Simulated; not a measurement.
# Ti2N2Br2, a composed functional: a self-consistent calculation at fixed positions

Program: an electronic-structure code (development build), plane waves with its own PAW datasets. The cell is strained, with displaced atoms. It was generated, and needn't be a real material.

## Input

Lengths are in Å, energies in eV and positions fractional. Keys for the starting density, mixing and convergence are left out.

```yaml
crystal:
  lattice:
    - [4.011366, 0.001514, 0.006866]
    - [0.001291, 3.398563, 0.000706]
    - [0.014568, 0.001757, 8.471634]
  atoms:
    - { symbol: Ti, position: [0.00569, 0.464927, 0.082239], spin: 1.0 }
    - { symbol: Ti, position: [0.49134, 0.961715, 0.922837], spin: 1.0 }
    - { symbol: "N", position: [0.966047, 0.006691, 0.952376] }
    - { symbol: "N", position: [0.499403, 0.5103, 0.052694] }
    - { symbol: Br, position: [0.029884, 0.010371, 0.335132] }
    - { symbol: Br, position: [0.482076, 0.528462, 0.680137] }
kpoints:
  mp_grid: { grid: [3, 3, 1], shift: [0, 0, 0] }
magnetization:
  spin_polarized: true
scf:
  occupations: { method: fermi_dirac }
hamiltonian:
  pseudopotentials: { kind: paw }
  xc: { preset: r2scan0, exx: 0.124 }
basis:
  ecutwfc: 500
```

## Result

The hybrid ran on the mesh above. Its free energy and density were then corrected to a 5×5×2 mesh, by adding the change that an r2SCAN run showed between the two meshes.

- Free energy: -11371.0957 eV per cell, -1895.1826 eV per atom (its zero depends on the PAW datasets)
- Valence electrons: 48
- k-points at the start of the run: 5
- Spin: collinear, with every site's spin moment under 0.01 μB

Electrons near each atom are the smooth valence density's integral over a sphere (radii in Å: Ti 1.40, N 1.02, Br 1.40). The spheres may overlap, only waves up to 11 Å⁻¹ are summed, and the values aren't ionic charges.

| Atom | Electrons |
|---|---|
| Ti 1 | 11.38 |
| Ti 2 | 11.51 |
| N 3 | 5.04 |
| N 4 | 5.04 |
| Br 5 | 6.08 |
| Br 6 | 6.11 |

Long-wave Fourier components of the smooth valence density, as the integral over the cell of the density times exp(-iG·r), in electrons:

| h k l | d, Å | Re | Im |
|---|---|---|---|
| 0 0 1 | 8.472 | 22.5 | -0.18 |
| 0 0 2 | 4.236 | 11.2 | 0.00 |
| 1 0 0 | 4.011 | -0.15 | -1.17 |
| 1 0 1 | 3.630 | -0.91 | -11.3 |
| 1 0 -1 | 3.621 | -0.05 | 12.6 |
| 0 1 0 | 3.399 | 0.03 | 0.65 |
| 0 1 1 | 3.155 | -2.36 | 3.70 |
| 0 1 -1 | 3.154 | 2.05 | -3.49 |
| 1 0 2 | 2.918 | -0.01 | -2.80 |
| 1 0 -2 | 2.908 | 0.26 | 4.22 |
| 0 0 3 | 2.824 | 9.99 | -0.96 |
| 0 1 2 | 2.651 | -1.07 | 17.7 |
| 0 1 -2 | 2.650 | 2.61 | -17.7 |
| 1 1 0 | 2.594 | -2.09 | -3.36 |

This state isn't known to be the ground state. A hybrid can settle in a wrong state on a partly filled d or f shell, so these values are doubtful.
